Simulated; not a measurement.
# CaMo6Se8, r2SCAN +U: a self-consistent calculation at fixed positions

Program: an electronic-structure code (development build), plane waves with its own PAW datasets. The cell is a known structure type with other elements put in, then strained and with its atoms displaced. It was generated, and needn't be a real material.

## Input

Lengths are in Å, energies in eV and positions fractional. Keys for the starting density, mixing and convergence are left out.

```yaml
crystal:
  lattice:
    - [6.847914, 0.128417, 0.060892]
    - [0.371685, 6.798109, 0.068889]
    - [0.163382, 0.163551, 6.937217]
  atoms:
    - { symbol: Ca, position: [0.012054, 0.00213, 0.997889] }
    - { symbol: Mo, position: [0.250156, 0.566352, 0.37676] }
    - { symbol: Mo, position: [0.794672, 0.460264, 0.576677] }
    - { symbol: Mo, position: [0.414956, 0.231425, 0.56444] }
    - { symbol: Mo, position: [0.553979, 0.751069, 0.418797] }
    - { symbol: Mo, position: [0.603865, 0.412885, 0.252405] }
    - { symbol: Mo, position: [0.426993, 0.590161, 0.72571] }
    - { symbol: Se, position: [0.122597, 0.355736, 0.719821] }
    - { symbol: Se, position: [0.841467, 0.639413, 0.268794] }
    - { symbol: Se, position: [0.234336, 0.21425, 0.228275] }
    - { symbol: Se, position: [0.716289, 0.743072, 0.709044] }
    - { symbol: Se, position: [0.381511, 0.764955, 0.133073] }
    - { symbol: Se, position: [0.598164, 0.295916, 0.841757] }
    - { symbol: Se, position: [0.77187, 0.118716, 0.342878] }
    - { symbol: Se, position: [0.234483, 0.872317, 0.650468] }
kpoints:
  mp_grid: { grid: [3, 3, 3], shift: [0.0, 0.0, 0.0] }
magnetization:
  spin_polarized: false
scf:
  occupations: { method: fermi_dirac }
  lower_state_search: "off"
hamiltonian:
  pseudopotentials: { kind: paw }
  xc: r2scan
  hubbard:
    projectors: all-electron-ortho-atomic
    sites: [{ species: Mo, l: d, u_eff: 0.63 }]
basis:
  ecutwfc: 500
```

## Result

- Free energy: -75453.1266 eV per cell, -5030.2084 eV per atom (its zero depends on the PAW datasets)
- Energy extrapolated to zero smearing: -75453.0315 eV per cell
- Valence electrons: 222
- k-points at the start of the run: 14
- Spin: not polarised

Electrons near each atom are the smooth valence density's integral over a sphere (radii in Å: Ca 1.40, Mo 1.40, Se 1.40). The spheres may overlap, only waves up to 11 Å⁻¹ are summed, and the values aren't ionic charges.

| Atom | Electrons |
|---|---|
| Ca 1 | 8.36 |
| Mo 2 | 12.84 |
| Mo 3 | 13.14 |
| Mo 4 | 12.78 |
| Mo 5 | 13.42 |
| Mo 6 | 12.98 |
| Mo 7 | 13.26 |
| Se 8 | 15.33 |
| Se 9 | 15.61 |
| Se 10 | 15.09 |
| Se 11 | 15.82 |
| Se 12 | 15.43 |
| Se 13 | 15.43 |
| Se 14 | 15.24 |
| Se 15 | 15.32 |

Eigenvalues of the Hubbard occupation matrices (for one spin):

- Mo 2 4d: 0.37 0.40 0.59 0.62 0.63
- Mo 3 4d: 0.43 0.45 0.53 0.62 0.63
- Mo 4 4d: 0.41 0.43 0.52 0.61 0.64
- Mo 5 4d: 0.40 0.45 0.59 0.61 0.63
- Mo 6 4d: 0.40 0.42 0.58 0.60 0.62
- Mo 7 4d: 0.41 0.46 0.56 0.59 0.65

Long-wave Fourier components of the smooth valence density, as its integral over the cell times exp(-iG·r), in electrons:

| h k l | d, Å | Re | Im |
|---|---|---|---|
| 0 0 1 | 6.934 | -40.6 | -3.57 |
| 1 0 0 | 6.828 | -33.6 | -0.99 |
| 0 1 0 | 6.787 | -31.6 | 3.28 |
| 1 1 0 | 4.997 | 10.3 | -19.3 |
| 1 0 1 | 4.941 | 13.9 | -8.18 |
| 0 1 1 | 4.931 | 17.8 | -9.70 |
| 1 0 -1 | 4.793 | 1.76 | -3.39 |
| 0 1 -1 | 4.773 | 12.9 | 0.75 |
| 1 -1 0 | 4.648 | 16.4 | -2.11 |
| 1 1 1 | 4.146 | 17.0 | 0.30 |
| 1 1 -1 | 3.968 | 13.6 | 2.17 |
| 1 -1 -1 | 3.864 | -1.41 | -5.07 |
| 1 -1 1 | 3.858 | 9.89 | -0.85 |
| 0 0 2 | 3.467 | -53.8 | -11.5 |

This state isn't known to be the ground state.
